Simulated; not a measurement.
# Al4Zn2Se8, a composed functional: a self-consistent calculation at fixed positions

Program: an electronic-structure code (development build), plane waves with its own PAW datasets. The cell is a known structure type with other elements put in, at an estimated volume. It was generated, and needn't be a real material.

## Input

Lengths are in Å, energies in eV and positions fractional. Keys for the starting density, mixing and convergence are left out.

```yaml
crystal:
  lattice:
    - [0.0, 5.218845, 5.218845]
    - [5.218845, 0.0, 5.218845]
    - [5.218845, 5.218845, 0.0]
  atoms:
    - { symbol: Al, position: [0.0, 0.0, 0.0] }
    - { symbol: Al, position: [0.5, 0.0, 0.0] }
    - { symbol: Al, position: [0.0, 0.0, 0.5] }
    - { symbol: Al, position: [0.0, 0.5, 0.0] }
    - { symbol: Zn, position: [0.375, 0.375, 0.375] }
    - { symbol: Zn, position: [0.625, 0.625, 0.625] }
    - { symbol: Se, position: [0.235, 0.235, 0.235] }
    - { symbol: Se, position: [0.205, 0.765, 0.765] }
    - { symbol: Se, position: [0.235, 0.235, 0.795] }
    - { symbol: Se, position: [0.765, 0.205, 0.765] }
    - { symbol: Se, position: [0.795, 0.235, 0.235] }
    - { symbol: Se, position: [0.765, 0.765, 0.765] }
    - { symbol: Se, position: [0.235, 0.795, 0.235] }
    - { symbol: Se, position: [0.765, 0.765, 0.205] }
kpoints:
  mp_grid: { grid: [3, 3, 3], shift: [0.0, 0.0, 0.0] }
magnetization:
  spin_polarized: false
scf:
  occupations: { method: fermi_dirac }
  lower_state_search: "off"
hamiltonian:
  pseudopotentials: { kind: paw }
  xc: { exchange: rpw86, correlation: pbe }
basis:
  ecutwfc: 420
```

## Result

- Free energy: -52919.7449 eV per cell, -3779.9818 eV per atom (its zero depends on the PAW datasets)
- Energy extrapolated to zero smearing: -52919.7447 eV per cell
- Valence electrons: 164
- k-points at the start of the run: 4
- Spin: not polarised

Electrons near each atom are the smooth valence density's integral over a sphere (radii in Å: Al 1.40, Zn 1.40, Se 1.40). The spheres may overlap, only waves up to 11 Å⁻¹ are summed, and the values aren't ionic charges.

| Atom | Electrons |
|---|---|
| Al 1 | 2.47 |
| Al 2 | 2.47 |
| Al 3 | 2.47 |
| Al 4 | 2.47 |
| Zn 5 | 11.21 |
| Zn 6 | 11.21 |
| Se 7 | 15.32 |
| Se 8 | 15.32 |
| Se 9 | 15.32 |
| Se 10 | 15.32 |
| Se 11 | 15.32 |
| Se 12 | 15.32 |
| Se 13 | 15.32 |
| Se 14 | 15.32 |

Long-wave Fourier components of the smooth valence density, as its integral over the cell times exp(-iG·r), in electrons:

| h k l | d, Å | Re | Im |
|---|---|---|---|
| 0 0 1 | 6.026 | 4.84 | 0.00 |
| 0 1 0 | 6.026 | 4.84 | 0.00 |
| 1 0 0 | 6.026 | 4.84 | 0.00 |
| 1 1 1 | 6.026 | -4.84 | 0.00 |
| 0 1 -1 | 3.690 | 21.9 | 0.00 |
| 1 0 -1 | 3.690 | 21.9 | 0.00 |
| 1 1 2 | 3.690 | -21.9 | 0.00 |
| 1 2 1 | 3.690 | -21.9 | 0.00 |
| 1 -1 0 | 3.690 | 21.9 | 0.00 |
| 2 1 1 | 3.690 | -21.9 | 0.00 |
| 0 1 2 | 3.147 | 8.94 | 0.00 |
| 0 2 1 | 3.147 | 8.94 | 0.00 |
| 1 0 2 | 3.147 | 8.94 | 0.00 |
| 1 1 -1 | 3.147 | -8.94 | 0.00 |

This state isn't known to be the ground state.
